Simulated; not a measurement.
# Ge4N4I2, CAM-B3LYP: a self-consistent calculation at fixed positions

Program: an electronic-structure code (development build), plane waves with its own PAW datasets. The cell is a known structure type with other elements put in, at an estimated volume. It was generated, and needn't be a real material.

## Input

Lengths are in Å, energies in eV and positions fractional. Keys for the starting density, mixing and convergence are left out.

```yaml
crystal:
  lattice:
    - [5.553967, 3.427348, 0.0]
    - [5.553967, -3.427348, 0.0]
    - [0.0, 0.0, -6.086818]
  atoms:
    - { symbol: Ge, position: [0.321, 0.029, 0.648] }
    - { symbol: Ge, position: [0.679, 0.971, 0.148] }
    - { symbol: Ge, position: [0.971, 0.679, 0.648] }
    - { symbol: Ge, position: [0.029, 0.321, 0.148] }
    - { symbol: "N", position: [0.341, 0.063, 0.302] }
    - { symbol: "N", position: [0.659, 0.937, 0.802] }
    - { symbol: "N", position: [0.937, 0.659, 0.302] }
    - { symbol: "N", position: [0.063, 0.341, 0.802] }
    - { symbol: I, position: [0.265, 0.735, 0.77] }
    - { symbol: I, position: [0.735, 0.265, 0.27] }
kpoints:
  mp_grid: { grid: [2, 2, 2], shift: [0, 0, 0] }
magnetization:
  spin_polarized: false
scf:
  occupations: { method: fermi_dirac, width: 0.0682 }
hamiltonian:
  pseudopotentials: { kind: paw }
  xc: cam_b3lyp
basis:
  ecutwfc: 420
```

## Result

The hybrid ran on the mesh above. Its free energy and density were then corrected to a 3×3×3 mesh, by adding the change that a BLYP run showed between the two meshes.

- Free energy: -33822.3621 eV per cell, -3382.2362 eV per atom (its zero depends on the PAW datasets)
- Valence electrons: 110
- k-points at the start of the run: 6
- Spin: not polarised

Electrons near each atom are the smooth valence density's integral over a sphere (radii in Å: Ge 1.40, N 1.02, I 1.40). The spheres may overlap, only waves up to 11 Å⁻¹ are summed, and the values aren't ionic charges.

| Atom | Electrons |
|---|---|
| Ge 1 | 13.10 |
| Ge 2 | 13.10 |
| Ge 3 | 13.10 |
| Ge 4 | 13.10 |
| N 5 | 4.60 |
| N 6 | 4.60 |
| N 7 | 4.60 |
| N 8 | 4.60 |
| I 9 | 15.45 |
| I 10 | 15.45 |

Long-wave Fourier components of the smooth valence density, as its integral over the cell times exp(-iG·r), in electrons:

| h k l | d, Å | Re | Im |
|---|---|---|---|
| 0 1 0 | 5.833 | 14.3 | 0.00 |
| 1 0 0 | 5.833 | 14.3 | 0.00 |
| 1 1 0 | 5.554 | -15.3 | 0.00 |
| 0 1 1 | 4.212 | -34.0 | -7.66 |
| 0 1 -1 | 4.212 | 34.0 | -7.66 |
| 1 0 1 | 4.212 | 34.0 | 7.66 |
| 1 0 -1 | 4.212 | -34.0 | 7.66 |
| 1 -1 0 | 3.427 | -35.5 | 0.00 |
| 2 1 0 | 3.258 | -33.3 | 0.00 |
| 1 2 0 | 3.258 | -33.3 | 0.00 |
| 0 0 2 | 3.043 | -42.3 | -23.3 |
| 1 -1 1 | 2.986 | 13.0 | 26.9 |
| 1 -1 -1 | 2.986 | -13.0 | 26.9 |
| 0 2 0 | 2.917 | -12.0 | 0.00 |

This state isn't known to be the ground state.
